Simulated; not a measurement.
# SnCoS4Cu2, PBEsol +U: a self-consistent calculation at fixed positions

Program: an electronic-structure code (development build), plane waves with its own PAW datasets. The cell is strained, with displaced atoms. It was generated, and needn't be a real material.

## Input

Lengths are in Å, energies in eV and positions fractional. Keys for the starting density, mixing and convergence are left out.

```yaml
crystal:
  lattice:
    - [-0.111943, 5.377967, 0.042593]
    - [5.255142, -0.111943, -0.162556]
    - [2.734122, 2.590427, -5.642785]
  atoms:
    - { symbol: Sn, position: [0.491673, 0.469098, 0.004872] }
    - { symbol: Co, position: [0.976106, 0.014012, 0.974064], spin: -0.19 }
    - { symbol: S, position: [0.341172, 0.365615, 0.734186] }
    - { symbol: S, position: [0.618051, 0.085622, 0.249242] }
    - { symbol: S, position: [0.918709, 0.93306, 0.716083] }
    - { symbol: S, position: [0.131445, 0.593702, 0.286029] }
    - { symbol: Cu, position: [0.711282, 0.244736, 0.515064], spin: -3.91 }
    - { symbol: Cu, position: [0.213363, 0.786202, 0.507509], spin: 3.91 }
kpoints:
  mp_grid: { grid: [4, 4, 3], shift: [0.5, 0.5, 0.0] }
magnetization:
  spin_polarized: true
scf:
  occupations: { method: fermi_dirac, width: 0.0286 }
hamiltonian:
  pseudopotentials: { kind: paw }
  xc: pbesol
  hubbard:
    projectors: all-electron-ortho-atomic
    sites:
      - { species: Co, l: d, u_eff: 5.56 }
      - { species: Cu, l: d, u_eff: 1.52 }
      - { species: S, l: p, u_eff: 0.0 }
    v: [{ species: [Co, S], l: [d, p], v: 1.4, r_cut: 2.503 }]
basis:
  ecutwfc: 420
```

## Result

- Free energy: -27759.2606 eV per cell, -3469.9076 eV per atom (its zero depends on the PAW datasets)
- Energy extrapolated to zero smearing: -27759.2603 eV per cell
- Valence electrons: 93
- k-points at the start of the run: 24
- Spin: collinear
- Total spin moment of the cell: about -3.0 μB

Electrons near each atom are the smooth valence density's integral over a sphere (radii in Å: Sn 1.40, Co 1.39, S 1.32, Cu 1.40). The spheres may overlap, only waves up to 11 Å⁻¹ are summed, and the values aren't ionic charges. The spin moments are the program's own, from other spheres that don't overlap.

| Atom | Electrons | Spin moment, μB |
|---|---|---|
| Sn 1 | 12.30 | -0.01 |
| Co 2 | 16.67 | -2.25 |
| S 3 | 5.45 | -0.06 |
| S 4 | 5.51 | -0.04 |
| S 5 | 5.62 | -0.05 |
| S 6 | 5.33 | -0.03 |
| Cu 7 | 18.66 | -0.04 |
| Cu 8 | 19.00 | -0.04 |

Long-wave Fourier components of the smooth valence density, as its integral over the cell times exp(-iG·r), in electrons:

| h k l | d, Å | Re | Im |
|---|---|---|---|
| 0 0 1 | 5.575 | -10.6 | 4.54 |
| 1 0 0 | 4.867 | 4.78 | -0.23 |
| 0 1 1 | 4.859 | 2.42 | 0.19 |
| 1 0 1 | 4.815 | 2.77 | 6.55 |
| 0 1 0 | 4.641 | 9.64 | -5.01 |
| 1 -1 0 | 3.834 | -6.97 | -6.03 |
| 1 1 1 | 3.678 | -8.50 | 3.83 |
| 1 -1 -1 | 3.240 | 48.1 | 0.05 |
| 0 1 2 | 3.121 | 5.09 | 0.63 |
| 1 1 2 | 3.117 | 50.1 | -4.31 |
| 1 -1 1 | 3.083 | 48.2 | 21.5 |
| 1 0 -1 | 3.076 | 3.65 | -1.27 |
| 1 0 2 | 3.037 | 4.86 | 7.11 |
| 1 1 0 | 3.025 | 48.8 | 16.6 |

This state isn't known to be the ground state.
